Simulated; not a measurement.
# H2O2ZnGa2, PBE: a self-consistent calculation at fixed positions

Program: an electronic-structure code (development build), plane waves with its own PAW datasets. The cell is a known structure type with other elements put in, then strained and with its atoms displaced. It was generated, and needn't be a real material.

## Input

Lengths are in Å, energies in eV and positions fractional. Keys for the starting density, mixing and convergence are left out.

```yaml
crystal:
  lattice:
    - [1.500697, 2.60185, -0.03207]
    - [-1.486019, 2.593376, -0.00408]
    - [-0.29703, -0.221488, 31.520783]
  atoms:
    - { symbol: H, position: [0.655335, 0.673475, 0.384697] }
    - { symbol: O, position: [0.679415, 0.655835, 0.418803] }
    - { symbol: Zn, position: [0.021974, 0.982957, 0.458848] }
    - { symbol: O, position: [0.348729, 0.323369, 0.49751] }
    - { symbol: H, position: [0.330929, 0.339013, 0.530464] }
    - { symbol: Ga, position: [0.003263, 0.005985, 0.617908] }
    - { symbol: Ga, position: [0.330781, 0.331177, 0.617478] }
kpoints:
  mp_grid: { grid: [7, 7, 1], shift: [0.0, 0.0, 0.5] }
magnetization:
  spin_polarized: false
scf:
  occupations: { method: fermi_dirac }
  lower_state_search: "off"
hamiltonian:
  pseudopotentials: { kind: paw }
  xc: pbe
basis:
  ecutwfc: 420
```

## Result

- Free energy: -12035.6587 eV per cell, -1719.3798 eV per atom (its zero depends on the PAW datasets)
- Energy extrapolated to zero smearing: -12035.6422 eV per cell
- Valence electrons: 52
- k-points at the start of the run: 25
- Spin: not polarised

Electrons near each atom are the smooth valence density's integral over a sphere (radii in Å: H 0.66, O 0.95, Zn 1.40, Ga 1.40). The spheres may overlap, only waves up to 11 Å⁻¹ are summed, and the values aren't ionic charges.

| Atom | Electrons |
|---|---|
| H 1 | 0.82 |
| O 2 | 5.74 |
| Zn 3 | 11.44 |
| O 4 | 5.78 |
| H 5 | 0.88 |
| Ga 6 | 15.62 |
| Ga 7 | 15.62 |

Long-wave Fourier components of the smooth valence density, as its integral over the cell times exp(-iG·r), in electrons:

| h k l | d, Å | Re | Im |
|---|---|---|---|
| 0 0 1 | 31.514 | -43.6 | 10.9 |
| 0 0 2 | 15.757 | 22.7 | -13.8 |
| 0 0 3 | 10.505 | 0.45 | 5.42 |
| 0 0 4 | 7.879 | -15.3 | 10.4 |
| 0 0 5 | 6.303 | 16.4 | -25.4 |
| 0 0 6 | 5.252 | -5.96 | 31.7 |
| 0 0 7 | 4.502 | -8.23 | -25.9 |
| 0 0 8 | 3.939 | 17.6 | 11.1 |
| 0 0 9 | 3.502 | -17.1 | 5.39 |
| 0 0 10 | 3.151 | 7.72 | -16.0 |
| 0 0 11 | 2.865 | 5.10 | 16.6 |
| 0 0 12 | 2.626 | -14.6 | -8.43 |
| 1 1 0 | 2.597 | 7.34 | 6.45 |
| 1 0 0 | 2.595 | 7.46 | -8.18 |

This state isn't known to be the ground state.
